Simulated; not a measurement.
# Fe4As4S4, PBE: a self-consistent calculation at fixed positions

Program: an electronic-structure code (development build), plane waves with its own PAW datasets. The cell matches entry 2104752 of the Crystallography Open Database, at 1.016 times its volume per atom.

## Input

Lengths are in Å, energies in eV and positions fractional. Keys for the starting density, mixing and convergence are left out.

```yaml
crystal:
  lattice:
    - [5.773949, 0.0, 0.0]
    - [0.0, 5.700007, 0.0]
    - [-2.197311, 0.0, 5.387039]
  atoms:
    - { symbol: Fe, position: [0.272, 0.0, 0.289] }
    - { symbol: Fe, position: [0.728, 0.0, 0.711] }
    - { symbol: Fe, position: [0.275, 0.502, 0.787] }
    - { symbol: Fe, position: [0.725, 0.498, 0.213] }
    - { symbol: As, position: [0.154, 0.371, 0.363] }
    - { symbol: As, position: [0.846, 0.629, 0.637] }
    - { symbol: As, position: [0.155, 0.129, 0.863] }
    - { symbol: As, position: [0.845, 0.871, 0.137] }
    - { symbol: S, position: [0.346, 0.63, 0.175] }
    - { symbol: S, position: [0.654, 0.37, 0.825] }
    - { symbol: S, position: [0.343, 0.869, 0.675] }
    - { symbol: S, position: [0.657, 0.131, 0.325] }
kpoints:
  mp_grid: { grid: [4, 3, 4], shift: [0.5, 0.5, 0.5] }
magnetization:
  spin_polarized: false
scf:
  occupations: { method: gaussian, width: 0.158 }
  lower_state_search: "off"
hamiltonian:
  pseudopotentials: { kind: paw }
  xc: pbe
basis:
  ecutwfc: 420
```

## Result

- Free energy: -40959.7902 eV per cell, -3413.3158 eV per atom (its zero depends on the PAW datasets)
- Energy extrapolated to zero smearing: -40959.7873 eV per cell
- Valence electrons: 148
- k-points at the start of the run: 24
- Spin: not polarised

Electrons near each atom are the smooth valence density's integral over a sphere (radii in Å: Fe 1.40, As 1.40, S 1.32). The spheres may overlap, only waves up to 11 Å⁻¹ are summed, and the values aren't ionic charges.

| Atom | Electrons |
|---|---|
| Fe 1 | 16.33 |
| Fe 2 | 16.33 |
| Fe 3 | 16.36 |
| Fe 4 | 16.36 |
| As 5 | 14.25 |
| As 6 | 14.25 |
| As 7 | 14.25 |
| As 8 | 14.25 |
| S 9 | 5.53 |
| S 10 | 5.53 |
| S 11 | 5.54 |
| S 12 | 5.54 |

Long-wave Fourier components of the smooth valence density, as its integral over the cell times exp(-iG·r), in electrons:

| h k l | d, Å | Re | Im |
|---|---|---|---|
| 0 1 0 | 5.700 | -0.04 | 0.00 |
| 0 0 1 | 5.387 | -0.35 | 0.00 |
| 1 0 0 | 5.346 | 10.7 | 0.00 |
| 1 0 -1 | 4.810 | -0.37 | 0.00 |
| 0 1 1 | 3.915 | 3.72 | 0.00 |
| 0 1 -1 | 3.915 | 4.42 | 0.00 |
| 1 1 0 | 3.900 | -18.1 | 0.00 |
| 1 -1 0 | 3.900 | 19.2 | 0.00 |
| 1 1 -1 | 3.676 | 38.2 | 0.00 |
| 1 -1 -1 | 3.676 | 38.1 | 0.00 |
| 1 0 1 | 3.233 | -0.06 | 0.00 |
| 1 0 -2 | 2.882 | -40.1 | 0.00 |
| 2 0 -1 | 2.864 | 1.07 | 0.00 |
| 0 2 0 | 2.850 | 41.8 | 0.00 |

This state isn't known to be the ground state.
